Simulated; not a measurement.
# Se2CeRb, PBEsol +U with spin-orbit coupling: a self-consistent calculation at fixed positions

Program: an electronic-structure code (development build), plane waves with its own PAW datasets. The cell is strained, with displaced atoms. It was generated, and needn't be a real material.

## Input

Lengths are in Å, energies in eV and positions fractional. Keys for the starting density, mixing and convergence are left out.

```yaml
crystal:
  lattice:
    - [2.186955, 3.842739, -0.020162]
    - [-2.173543, 3.834995, 0.046503]
    - [-2.297831, 1.303081, 8.057144]
  atoms:
    - { symbol: Se, position: [0.228627, 0.536219, 0.694353] }
    - { symbol: Se, position: [0.792729, 0.483808, 0.283633] }
    - { symbol: Ce, position: [0.521807, 0.001228, 0.497515], spin: 1, spin_axis: [-0.271, 0.15368, 0.95023] }
    - { symbol: Rb, position: [0.977657, 0.982666, 0.011715] }
kpoints:
  mp_grid: { grid: [5, 5, 3], shift: [0.5, 0.0, 0.5] }
magnetization:
  noncollinear: true
  spin_orbit: true
scf:
  occupations: { method: methfessel_paxton, width: 0.0794 }
hamiltonian:
  pseudopotentials: { kind: paw_fr }
  xc: pbesol
  hubbard:
    projectors: all-electron-ortho-atomic
    sites: [{ species: Ce, l: f, u: 6.75, j: 0.99 }]
basis:
  ecutwfc: 420
```

## Result

- Free energy: -20562.9440 eV per cell, -5140.7360 eV per atom (its zero depends on the PAW datasets)
- Energy extrapolated to zero smearing: -20562.9440 eV per cell
- Valence electrons: 53
- k-points at the start of the run: 75
- Spin: spinor wavefunctions
- Total spin moment of the cell: about (0.0, 0.0, 0.0) μB

Electrons near each atom are the smooth valence density's integral over a sphere (radii in Å: Se 1.40, Ce 1.40, Rb 1.40). The spheres may overlap, only waves up to 11 Å⁻¹ are summed, and the values aren't ionic charges. The spin moments are the program's own, under a smooth weight round each atom that overlaps its neighbours', so an atom can show some of a neighbour's spin and they needn't add up to the total.

| Atom | Electrons | Spin moment (x, y, z), μB |
|---|---|---|
| Se 1 | 15.09 | 0.00, 0.00, 0.00 |
| Se 2 | 15.08 | 0.00, 0.00, 0.00 |
| Ce 3 | 9.22 | -0.04, -0.02, -0.04 |
| Rb 4 | 7.47 | 0.00, 0.00, 0.00 |

Eigenvalues of the Hubbard occupation matrices (spin and orbital together):

- Ce 3 4f: 0.00 0.00 0.00 0.00 0.00 0.00 0.00 0.01 0.01 0.01 0.01 0.01 0.02 1.00

Long-wave Fourier components of the smooth valence density, as its integral over the cell times exp(-iG·r), in electrons:

| h k l | d, Å | Re | Im |
|---|---|---|---|
| 0 0 1 | 8.017 | -10.8 | -1.33 |
| 0 0 2 | 4.008 | -9.36 | -3.61 |
| 1 1 0 | 3.787 | -1.90 | 2.33 |
| 0 1 1 | 3.756 | 2.03 | 0.16 |
| 1 0 0 | 3.737 | 4.14 | 1.26 |
| 1 1 1 | 3.664 | -12.2 | 1.55 |
| 1 0 -1 | 3.644 | -13.3 | 3.51 |
| 0 1 0 | 3.580 | -13.0 | 2.02 |
| 0 1 2 | 3.247 | 30.9 | 1.56 |
| 1 1 -1 | 3.225 | 31.2 | -3.80 |
| 1 0 1 | 3.178 | 29.5 | -0.25 |
| 1 0 -2 | 3.014 | 7.04 | 0.38 |
| 1 1 2 | 3.010 | 11.9 | 1.07 |
| 0 1 -1 | 2.932 | 8.76 | -0.40 |

This state isn't known to be the ground state. An open f shell has many self-consistent states, and a run often ends in a higher one.
